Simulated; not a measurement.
# LaSb, PBE with spin-orbit coupling: a self-consistent calculation at fixed positions

Program: an electronic-structure code (development build), plane waves with its own PAW datasets. The cell is strained, with displaced atoms. It was generated, and needn't be a real material.

## Input

Lengths are in Å, energies in eV and positions fractional. Keys for the starting density, mixing and convergence are left out.

```yaml
crystal:
  lattice:
    - [0.023246, 3.295246, 3.282825]
    - [3.27061, 0.006992, 3.299079]
    - [3.309861, 3.350751, -0.032259]
  atoms:
    - { symbol: La, position: [0.010258, 0.011014, 0.946314] }
    - { symbol: Sb, position: [0.445072, 0.54799, 0.505752] }
kpoints:
  mp_grid: { grid: [5, 5, 5], shift: [0.5, 0.5, 0.5] }
magnetization:
  noncollinear: true
  spin_orbit: true
scf:
  occupations: { method: fermi_dirac, width: 0.1069 }
hamiltonian:
  pseudopotentials: { kind: paw_fr }
  xc: pbe
basis:
  ecutwfc: 420
```

## Result

- Free energy: -12744.6576 eV per cell, -6372.3288 eV per atom (its zero depends on the PAW datasets)
- Energy extrapolated to zero smearing: -12744.6539 eV per cell
- Valence electrons: 26
- k-points at the start of the run: 63
- Spin: spinor wavefunctions, with every site's spin moment under 0.01 μB

Electrons near each atom are the smooth valence density's integral over a sphere (radii in Å: La 1.40, Sb 1.40). The spheres may overlap, only waves up to 11 Å⁻¹ are summed, and the values aren't ionic charges.

| Atom | Electrons |
|---|---|
| La 1 | 8.16 |
| Sb 2 | 13.26 |

Long-wave Fourier components of the smooth valence density, as its integral over the cell times exp(-iG·r), in electrons:

| h k l | d, Å | Re | Im |
|---|---|---|---|
| 0 0 1 | 3.861 | -5.41 | 2.28 |
| 1 1 1 | 3.812 | -5.20 | 1.06 |
| 0 1 0 | 3.800 | -4.62 | 2.79 |
| 1 0 0 | 3.776 | -4.47 | -3.96 |
| 1 0 1 | 3.319 | 13.7 | 4.20 |
| 1 1 0 | 3.307 | 14.2 | -0.18 |
| 0 1 1 | 3.278 | 13.4 | -2.00 |
| 0 1 -1 | 2.360 | 9.01 | -2.81 |
| 1 1 2 | 2.355 | 9.05 | 1.04 |
| 1 0 -1 | 2.333 | 8.59 | 1.65 |
| 2 1 1 | 2.326 | 8.82 | 2.71 |
| 1 2 1 | 2.323 | 8.88 | -1.68 |
| 1 -1 0 | 2.311 | 7.76 | 4.13 |
| 1 0 2 | 2.018 | -4.38 | -0.67 |

This state isn't known to be the ground state.
